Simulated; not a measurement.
# Sr6Cu9S6O6, r2SCAN: a self-consistent calculation at fixed positions

Program: an electronic-structure code (development build), plane waves with its own PAW datasets. The cell is a slab in vacuum. It was generated, and needn't be a real material.

## Input

Lengths are in Å, energies in eV and positions fractional. Keys for the starting density, mixing and convergence are left out.

```yaml
crystal:
  lattice:
    - [9.318827, 0.0, 0.0]
    - [0.801079, 3.710928, 0.0]
    - [0.0, 0.0, 19.191123]
  atoms:
    - { symbol: Sr, position: [0.829952, 0.579926, 0.049241], spin: 0.0 }
    - { symbol: Sr, position: [0.931897, 0.597459, 0.252325], spin: 0.0 }
    - { symbol: Sr, position: [0.00925, 0.510253, 0.435906], spin: 0.0 }
    - { symbol: Sr, position: [0.217004, 0.396804, 0.024972], spin: 0.0 }
    - { symbol: Sr, position: [0.257438, 0.360105, 0.204262], spin: 0.0 }
    - { symbol: Sr, position: [0.352745, 0.32939, 0.40201], spin: 0.0 }
    - { symbol: Cu, position: [0.039104, 0.998876, 0.129809], spin: 1.0 }
    - { symbol: Cu, position: [0.12377, 0.981813, 0.32091], spin: 1.0 }
    - { symbol: Cu, position: [0.218181, 0.926472, 0.518665], spin: 1.0 }
    - { symbol: S, position: [0.720863, 0.14041, 0.158167], spin: 0.0 }
    - { symbol: S, position: [0.813305, 0.137089, 0.351832], spin: 0.0 }
    - { symbol: S, position: [0.883468, 0.09705, 0.549059], spin: 0.0 }
    - { symbol: S, position: [0.391412, 0.805139, 0.097536], spin: 0.0 }
    - { symbol: S, position: [0.48547, 0.803232, 0.296553], spin: 0.0 }
    - { symbol: S, position: [0.551574, 0.759801, 0.482908], spin: 0.0 }
    - { symbol: Cu, position: [0.532249, 0.231013, 0.080308], spin: 1.0 }
    - { symbol: Cu, position: [0.621333, 0.27458, 0.278645], spin: 1.0 }
    - { symbol: Cu, position: [0.694501, 0.202593, 0.466829], spin: 1.0 }
    - { symbol: Cu, position: [0.557999, 0.721435, 0.183395], spin: 1.0 }
    - { symbol: Cu, position: [0.675331, 0.641612, 0.360764], spin: 1.0 }
    - { symbol: Cu, position: [0.748487, 0.650032, 0.56372], spin: 1.0 }
    - { symbol: O, position: [0.00831, 0.97968, 0.033249], spin: 0.0 }
    - { symbol: O, position: [0.104969, 0.982516, 0.230424], spin: 0.0 }
    - { symbol: O, position: [0.168631, 0.93832, 0.421841], spin: 0.0 }
    - { symbol: O, position: [0.047952, 0.483636, 0.130101], spin: 0.0 }
    - { symbol: O, position: [0.14333, 0.430779, 0.321012], spin: 0.0 }
    - { symbol: O, position: [0.221019, 0.404378, 0.508302], spin: 0.0 }
kpoints:
  mp_grid: { grid: [2, 5, 1], shift: [0.0, 0.0, 0.0] }
magnetization:
  spin_polarized: true
scf:
  occupations: { method: cold, width: 0.0332 }
hamiltonian:
  pseudopotentials: { kind: paw }
  xc: r2scan
basis:
  ecutwfc: 500
```

## Result

- Free energy: -89874.9448 eV per cell, -3328.7017 eV per atom (its zero depends on the PAW datasets)
- Energy extrapolated to zero smearing: -89874.9451 eV per cell
- Valence electrons: 303
- k-points at the start of the run: 6
- Spin: collinear

Electrons near each atom are the smooth valence density's integral over a sphere (radii in Å: Sr 1.40, Cu 1.40, S 1.32, O 0.95). The spheres may overlap, only waves up to 11 Å⁻¹ are summed, and the values aren't ionic charges. The spin moments are the program's own, from other spheres that don't overlap.

| Atom | Electrons | Spin moment, μB |
|---|---|---|
| Sr 1 | 8.08 | 0.01 |
| Sr 2 | 8.24 | 0.00 |
| Sr 3 | 8.24 | 0.00 |
| Sr 4 | 8.12 | 0.00 |
| Sr 5 | 8.25 | 0.00 |
| Sr 6 | 8.19 | 0.00 |
| Cu 7 | 19.45 | 0.12 |
| Cu 8 | 19.94 | 0.17 |
| Cu 9 | 18.94 | -0.35 |
| S 10 | 5.52 | 0.00 |
| S 11 | 5.75 | -0.01 |
| S 12 | 5.40 | -0.07 |
| S 13 | 5.59 | 0.03 |
| S 14 | 5.72 | 0.00 |
| S 15 | 5.43 | -0.06 |
| Cu 16 | 18.72 | 0.01 |
| Cu 17 | 19.10 | -0.01 |
| Cu 18 | 18.82 | -0.08 |
| Cu 19 | 18.87 | 0.00 |
| Cu 20 | 19.23 | -0.01 |
| Cu 21 | 18.58 | -0.12 |
| O 22 | 5.67 | 0.02 |
| O 23 | 5.85 | 0.02 |
| O 24 | 5.75 | -0.04 |
| O 25 | 5.78 | 0.03 |
| O 26 | 5.84 | 0.04 |
| O 27 | 5.72 | -0.07 |

Long-wave Fourier components of the smooth valence density, as its integral over the cell times exp(-iG·r), in electrons:

| h k l | d, Å | Re | Im |
|---|---|---|---|
| 0 0 1 | 19.191 | -48.4 | -154 |
| 0 0 2 | 9.596 | 28.5 | -21.5 |
| 1 0 0 | 9.109 | 2.78 | 16.6 |
| 1 0 1 | 8.229 | 0.93 | -10.0 |
| 1 0 -1 | 8.229 | -3.68 | -20.3 |
| 1 0 2 | 6.606 | 9.73 | -1.22 |
| 1 0 -2 | 6.606 | 5.75 | -0.13 |
| 0 0 3 | 6.397 | -27.6 | -20.0 |
| 1 0 3 | 5.235 | -2.52 | 5.93 |
| 1 0 -3 | 5.235 | 12.8 | 2.30 |
| 0 0 4 | 4.798 | 7.86 | -46.1 |
| 2 0 0 | 4.554 | -13.9 | -88.0 |
| 2 0 1 | 4.431 | 10.4 | -5.92 |
| 2 0 -1 | 4.431 | 137 | 50.7 |

This state isn't known to be the ground state.
